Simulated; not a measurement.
# Bi4O4Pd3, r2SCAN: a self-consistent calculation at fixed positions

Program: an electronic-structure code (development build), plane waves with its own PAW datasets. The cell is a known structure type with other elements put in, at an estimated volume. It was generated, and needn't be a real material.

## Input

Lengths are in Å, energies in eV and positions fractional. Keys for the starting density, mixing and convergence are left out.

```yaml
crystal:
  lattice:
    - [0.0, 0.0, 3.892409]
    - [0.0, -8.153082, 0.0]
    - [6.279487, 0.0, 1.946204]
  atoms:
    - { symbol: Bi, position: [0.982, 0.5, 0.036] }
    - { symbol: O, position: [0.377, 0.5, 0.246] }
    - { symbol: Pd, position: [0.689, 0.0, 0.622], spin: 1.0 }
    - { symbol: Pd, position: [0.644, 0.644, 0.712], spin: 1.0 }
    - { symbol: Pd, position: [0.644, 0.356, 0.712], spin: 1.0 }
    - { symbol: Bi, position: [0.314, 0.764, 0.372] }
    - { symbol: Bi, position: [0.314, 0.236, 0.372] }
    - { symbol: Bi, position: [0.0, 0.0, 0.0] }
    - { symbol: O, position: [0.908, 0.756, 0.184] }
    - { symbol: O, position: [0.908, 0.244, 0.184] }
    - { symbol: O, position: [0.415, 0.0, 0.17] }
kpoints:
  mp_grid: { grid: [5, 3, 3], shift: [0.5, 0.0, 0.0] }
magnetization:
  spin_polarized: true
scf:
  occupations: { method: fermi_dirac }
hamiltonian:
  pseudopotentials: { kind: paw }
  xc: r2scan
basis:
  ecutwfc: 500
```

## Result

- Free energy: -72870.1441 eV per cell, -6624.5586 eV per atom (its zero depends on the PAW datasets)
- Energy extrapolated to zero smearing: -72870.1102 eV per cell
- Valence electrons: 138
- k-points at the start of the run: 16
- Spin: collinear, with every site's spin moment under 0.01 μB

Electrons near each atom are the smooth valence density's integral over a sphere (radii in Å: Bi 1.40, O 0.95, Pd 1.40). The spheres may overlap, only waves up to 11 Å⁻¹ are summed, and the values aren't ionic charges.

| Atom | Electrons |
|---|---|
| Bi 1 | 12.70 |
| O 2 | 5.67 |
| Pd 3 | 17.22 |
| Pd 4 | 17.35 |
| Pd 5 | 17.35 |
| Bi 6 | 12.71 |
| Bi 7 | 12.71 |
| Bi 8 | 12.72 |
| O 9 | 5.71 |
| O 10 | 5.71 |
| O 11 | 5.74 |

Long-wave Fourier components of the smooth valence density, as its integral over the cell times exp(-iG·r), in electrons:

| h k l | d, Å | Re | Im |
|---|---|---|---|
| 0 1 0 | 8.153 | -1.23 | 0.00 |
| 0 0 1 | 6.279 | -4.68 | 1.15 |
| 0 1 1 | 4.975 | -5.02 | -6.33 |
| 0 1 -1 | 4.975 | -5.02 | 6.33 |
| 0 2 0 | 4.077 | 7.87 | 0.00 |
| 1 0 0 | 3.718 | -9.72 | 16.7 |
| 1 0 1 | 3.718 | -9.72 | -16.7 |
| 0 2 1 | 3.419 | 20.4 | 13.4 |
| 0 2 -1 | 3.419 | 20.4 | -13.4 |
| 1 1 0 | 3.383 | 4.01 | -1.87 |
| 1 1 1 | 3.383 | 4.01 | 1.87 |
| 1 -1 0 | 3.383 | 4.01 | -1.87 |
| 1 -1 1 | 3.383 | 4.01 | 1.87 |
| 0 0 2 | 3.140 | -19.3 | -21.3 |

This state isn't known to be the ground state.
